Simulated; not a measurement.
# La2Al4, PBE with spin-orbit coupling: a self-consistent calculation at fixed positions

Program: an electronic-structure code (development build), plane waves with its own PAW datasets. The cell is a known structure type with other elements put in, at an estimated volume. It was generated, and needn't be a real material.

## Input

Lengths are in Å, energies in eV and positions fractional. Keys for the starting density, mixing and convergence are left out.

```yaml
crystal:
  lattice:
    - [4.103556, 0.0, 0.0]
    - [2.051778, -8.069026, 0.0]
    - [0.0, 0.0, -3.963314]
  atoms:
    - { symbol: La, position: [0.10358, 0.79284, 0.75] }
    - { symbol: La, position: [0.89642, 0.20716, 0.25] }
    - { symbol: Al, position: [0.7473, 0.5054, 0.75] }
    - { symbol: Al, position: [0.2527, 0.4946, 0.25] }
    - { symbol: Al, position: [0.44727, 0.10546, 0.75] }
    - { symbol: Al, position: [0.55273, 0.89454, 0.25] }
kpoints:
  mp_grid: { grid: [5, 3, 5], shift: [0.5, 0.0, 0.5] }
magnetization:
  noncollinear: true
  spin_orbit: true
scf:
  occupations: { method: fermi_dirac }
hamiltonian:
  pseudopotentials: { kind: paw_fr }
  xc: pbe
basis:
  ecutwfc: 420
```

## Result

- Free energy: -14660.0464 eV per cell, -2443.3411 eV per atom (its zero depends on the PAW datasets)
- Energy extrapolated to zero smearing: -14659.9428 eV per cell
- Valence electrons: 34
- k-points at the start of the run: 24
- Spin: spinor wavefunctions, with every site's spin moment under 0.01 μB

Electrons near each atom are the smooth valence density's integral over a sphere (radii in Å: La 1.40, Al 1.40). The spheres may overlap, only waves up to 11 Å⁻¹ are summed, and the values aren't ionic charges.

| Atom | Electrons |
|---|---|
| La 1 | 8.43 |
| La 2 | 8.43 |
| Al 3 | 2.01 |
| Al 4 | 2.01 |
| Al 5 | 2.25 |
| Al 6 | 2.25 |

Long-wave Fourier components of the smooth valence density, as its integral over the cell times exp(-iG·r), in electrons:

| h k l | d, Å | Re | Im |
|---|---|---|---|
| 0 1 0 | 8.069 | 4.04 | 0.00 |
| 0 2 0 | 4.035 | -7.37 | 0.00 |
| 1 0 0 | 3.977 | 7.14 | 0.00 |
| 1 1 0 | 3.977 | 7.14 | 0.00 |
| 0 1 1 | 3.557 | -8.96 | 0.00 |
| 0 1 -1 | 3.557 | 8.96 | 0.00 |
| 1 2 0 | 3.263 | -4.08 | 0.00 |
| 1 -1 0 | 3.263 | -4.07 | 0.00 |
| 0 2 1 | 2.827 | -2.93 | 0.00 |
| 0 2 -1 | 2.827 | 2.93 | 0.00 |
| 1 0 1 | 2.807 | 3.89 | 0.00 |
| 1 0 -1 | 2.807 | -3.89 | 0.00 |
| 1 1 1 | 2.807 | -3.89 | 0.00 |
| 1 1 -1 | 2.807 | 3.89 | 0.00 |

This state isn't known to be the ground state.
